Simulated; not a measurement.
# Ge7Ag8La8, BLYP: a self-consistent calculation at fixed positions

Program: an electronic-structure code (development build), plane waves with its own PAW datasets. The cell is a crystal's, with a point defect. It was generated, and needn't be a real material.

## Input

Lengths are in Å, energies in eV and positions fractional. Keys for the starting density, mixing and convergence are left out.

```yaml
crystal:
  lattice:
    - [6.996096, 4.036276, -0.002881]
    - [-4.665474, 8.074994, -0.003872]
    - [-0.000818, -0.004345, 8.089639]
  atoms:
    - { symbol: Ge, position: [0.165831, 0.251354, 0.451313] }
    - { symbol: Ge, position: [0.16595, 0.746846, 0.460389] }
    - { symbol: Ge, position: [0.66811, 0.995605, 0.453433] }
    - { symbol: Ge, position: [0.662557, 0.506722, 0.450365] }
    - { symbol: Ge, position: [0.32505, 0.501244, 0.963754] }
    - { symbol: Ge, position: [0.332386, 0.992936, 0.971149] }
    - { symbol: Ge, position: [0.832985, 0.748113, 0.952534] }
    - { symbol: Ag, position: [0.160876, 0.251627, 0.012077] }
    - { symbol: Ag, position: [0.160386, 0.753861, 0.005257] }
    - { symbol: Ag, position: [0.672936, 0.999327, 0.004894] }
    - { symbol: Ag, position: [0.681843, 0.503605, 0.998293] }
    - { symbol: Ag, position: [0.343978, 0.503795, 0.50151] }
    - { symbol: Ag, position: [0.337817, 0.99423, 0.506796] }
    - { symbol: Ag, position: [0.838366, 0.257096, 0.499894] }
    - { symbol: Ag, position: [0.837437, 0.741548, 0.504981] }
    - { symbol: La, position: [0.996348, 0.001981, 0.245284] }
    - { symbol: La, position: [0.00455, 0.501453, 0.255194] }
    - { symbol: La, position: [0.496471, 0.740262, 0.245707] }
    - { symbol: La, position: [0.489876, 0.255154, 0.255827] }
    - { symbol: La, position: [0.990683, 0.993417, 0.744592] }
    - { symbol: La, position: [0.988707, 0.49399, 0.755074] }
    - { symbol: La, position: [0.506999, 0.759456, 0.753869] }
    - { symbol: La, position: [0.496624, 0.256295, 0.745452] }
kpoints:
  mp_grid: { grid: [3, 2, 3], shift: [0.5, 0.0, 0.5] }
magnetization:
  spin_polarized: false
scf:
  occupations: { method: fermi_dirac }
  lower_state_search: "off"
hamiltonian:
  pseudopotentials: { kind: paw }
  xc: blyp
basis:
  ecutwfc: 420
```

## Result

- Free energy: -141146.9257 eV per cell, -6136.8229 eV per atom (its zero depends on the PAW datasets)
- Energy extrapolated to zero smearing: -141146.7591 eV per cell
- Valence electrons: 338
- k-points at the start of the run: 10
- Spin: not polarised

Electrons near each atom are the smooth valence density's integral over a sphere (radii in Å: Ge 1.40, Ag 1.40, La 1.40). The spheres may overlap, only waves up to 11 Å⁻¹ are summed, and the values aren't ionic charges.

| Atom | Electrons |
|---|---|
| Ge 1 | 12.99 |
| Ge 2 | 13.00 |
| Ge 3 | 12.95 |
| Ge 4 | 13.05 |
| Ge 5 | 12.96 |
| Ge 6 | 12.96 |
| Ge 7 | 13.05 |
| Ag 8 | 18.11 |
| Ag 9 | 18.19 |
| Ag 10 | 18.11 |
| Ag 11 | 18.13 |
| Ag 12 | 18.19 |
| Ag 13 | 18.14 |
| Ag 14 | 18.15 |
| Ag 15 | 18.18 |
| La 16 | 8.16 |
| La 17 | 8.19 |
| La 18 | 8.18 |
| La 19 | 8.17 |
| La 20 | 8.13 |
| La 21 | 8.16 |
| La 22 | 8.18 |
| La 23 | 8.12 |

Long-wave Fourier components of the smooth valence density, as the integral over the cell of the density times exp(-iG·r), in electrons:

| h k l | d, Å | Re | Im |
|---|---|---|---|
| 0 1 0 | 9.326 | -2.78 | 16.6 |
| 0 0 1 | 8.090 | -12.3 | -6.72 |
| 1 0 0 | 8.077 | -3.31 | -9.11 |
| 0 1 -1 | 6.113 | 7.84 | 11.6 |
| 0 1 1 | 6.108 | -3.55 | 12.5 |
| 1 -1 0 | 6.107 | 10.8 | -6.05 |
| 1 1 0 | 6.104 | -12.5 | 3.43 |
| 1 0 -1 | 5.718 | -0.86 | -8.16 |
| 1 0 1 | 5.714 | -3.07 | -10.8 |
| 1 1 -1 | 4.875 | -9.27 | 8.89 |
| 1 -1 1 | 4.874 | 12.7 | -3.40 |
| 1 -1 -1 | 4.874 | 4.97 | -6.15 |
| 1 1 1 | 4.870 | -13.0 | 2.81 |
| 0 2 0 | 4.663 | 12.0 | 2.38 |

This state isn't known to be the ground state.
